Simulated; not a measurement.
# PBO4, PBE with spin-orbit coupling: a self-consistent calculation at fixed positions

Program: an electronic-structure code (development build), plane waves with its own PAW datasets. The cell is a known structure type with other elements put in, at an estimated volume, with no exact symmetry. It was generated, and needn't be a real material.

## Input

Lengths are in Å, energies in eV and positions fractional. Keys for the starting density, mixing and convergence are left out.

```yaml
crystal:
  lattice:
    - [0.07987162, 4.22740535, -0.01800842]
    - [4.23436666, 0.07987162, -0.02308912]
    - [2.17481413, 2.16744029, -3.29141524]
  atoms:
    - { symbol: P, position: [0.002732, 0.011353, 0.982636] }
    - { symbol: B, position: [0.763192, 0.259063, 0.500702] }
    - { symbol: O, position: [0.388628, 0.282551, 0.743489] }
    - { symbol: O, position: [0.703297, 0.120556, 0.266947] }
    - { symbol: O, position: [0.858948, 0.000576, 0.728701] }
    - { symbol: O, position: [0.022701, 0.607776, 0.260814] }
kpoints:
  mp_grid: { grid: [5, 5, 6], shift: [0.0, 0.5, 0.5] }
magnetization:
  noncollinear: true
  spin_orbit: true
scf:
  occupations: { method: fermi_dirac }
hamiltonian:
  pseudopotentials: { kind: paw_fr }
  xc: pbe
basis:
  ecutwfc: 420
```

## Result

- Free energy: -3184.2950 eV per cell, -530.7158 eV per atom (its zero depends on the PAW datasets)
- Energy extrapolated to zero smearing: -3184.2950 eV per cell
- Valence electrons: 32
- k-points at the start of the run: 75
- Spin: spinor wavefunctions, with every site's spin moment under 0.01 μB

Electrons near each atom are the smooth valence density's integral over a sphere (radii in Å: P 1.39, B 1.15, O 0.95). The spheres may overlap, only waves up to 11 Å⁻¹ are summed, and the values aren't ionic charges.

| Atom | Electrons |
|---|---|
| P 1 | 9.50 |
| B 2 | 5.89 |
| O 3 | 6.07 |
| O 4 | 5.98 |
| O 5 | 6.17 |
| O 6 | 6.07 |

Long-wave Fourier components of the smooth valence density, as its integral over the cell times exp(-iG·r), in electrons:

| h k l | d, Å | Re | Im |
|---|---|---|---|
| 0 1 1 | 3.571 | 5.91 | 5.94 |
| 1 0 1 | 3.562 | 4.81 | -6.18 |
| 0 1 0 | 3.536 | 5.55 | -6.66 |
| 1 0 0 | 3.536 | 4.88 | 5.99 |
| 0 0 1 | 3.271 | -1.14 | 0.16 |
| 1 1 1 | 3.048 | -0.02 | 0.68 |
| 1 -1 0 | 2.935 | -1.05 | 0.79 |
| 1 1 2 | 2.245 | 1.62 | -12.0 |
| 1 1 0 | 2.215 | 0.96 | 11.3 |
| 1 -1 -1 | 2.186 | 1.89 | -11.2 |
| 1 -1 1 | 2.183 | 0.65 | 10.5 |
| 0 2 1 | 2.116 | -7.03 | -0.24 |
| 2 0 1 | 2.112 | -7.98 | -0.95 |
| 0 1 2 | 1.947 | -1.97 | 2.08 |

This state isn't known to be the ground state.
